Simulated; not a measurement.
# Au2Al4O, PBE: a self-consistent calculation at fixed positions

Program: an electronic-structure code (development build), plane waves with its own PAW datasets. The cell is a crystal's, with a point defect. It was generated, and needn't be a real material.

## Input

Lengths are in Å, energies in eV and positions fractional. Keys for the starting density, mixing and convergence are left out.

```yaml
crystal:
  lattice:
    - [-2.937908, 6.264153, 2.969772]
    - [3.147504, 0.018907, 3.141555]
    - [3.215933, 3.295851, -0.049523]
  atoms:
    - { symbol: Au, position: [0.999792, 0.012045, 0.963545] }
    - { symbol: Au, position: [0.510385, 0.50683, 0.967487] }
    - { symbol: Al, position: [0.113786, 0.357128, 0.318975] }
    - { symbol: Al, position: [0.640343, 0.85562, 0.245884] }
    - { symbol: Al, position: [0.332295, 0.137543, 0.781555] }
    - { symbol: Al, position: [0.887039, 0.587161, 0.785343] }
    - { symbol: O, position: [0.279047, 0.696146, 0.580475] }
kpoints:
  mp_grid: { grid: [3, 5, 5], shift: [0.5, 0.0, 0.5] }
magnetization:
  spin_polarized: false
scf:
  occupations: { method: fermi_dirac }
  lower_state_search: "off"
hamiltonian:
  pseudopotentials: { kind: paw }
  xc: pbe
basis:
  ecutwfc: 420
```

## Result

- Free energy: -29015.1002 eV per cell, -4145.0143 eV per atom (its zero depends on the PAW datasets)
- Energy extrapolated to zero smearing: -29015.0575 eV per cell
- Valence electrons: 56
- k-points at the start of the run: 38
- Spin: not polarised

Electrons near each atom are the smooth valence density's integral over a sphere (radii in Å: Au 1.40, Al 1.40, O 0.95). The spheres may overlap, only waves up to 11 Å⁻¹ are summed, and the values aren't ionic charges.

| Atom | Electrons |
|---|---|
| Au 1 | 18.20 |
| Au 2 | 17.90 |
| Al 3 | 1.99 |
| Al 4 | 1.90 |
| Al 5 | 2.05 |
| Al 6 | 2.02 |
| O 7 | 5.44 |

Long-wave Fourier components of the smooth valence density, as its integral over the cell times exp(-iG·r), in electrons:

| h k l | d, Å | Re | Im |
|---|---|---|---|
| 1 0 0 | 7.018 | -0.15 | -4.70 |
| 1 0 1 | 3.949 | 3.08 | 5.79 |
| 0 1 1 | 3.833 | -0.25 | -5.01 |
| 0 1 0 | 3.813 | -1.90 | 4.02 |
| 0 0 1 | 3.743 | 22.5 | 8.43 |
| 1 1 1 | 3.667 | 22.4 | 5.06 |
| 1 -1 0 | 3.639 | 22.9 | 3.25 |
| 2 0 0 | 3.509 | 21.3 | -0.10 |
| 2 0 1 | 3.203 | 25.2 | 0.48 |
| 1 -1 -1 | 3.126 | 26.4 | -5.00 |
| 1 1 0 | 3.121 | 26.5 | -1.86 |
| 1 0 -1 | 2.896 | -1.53 | 4.59 |
| 2 1 1 | 2.872 | 2.05 | 5.03 |
| 2 -1 0 | 2.853 | 2.49 | 5.03 |

This state isn't known to be the ground state.
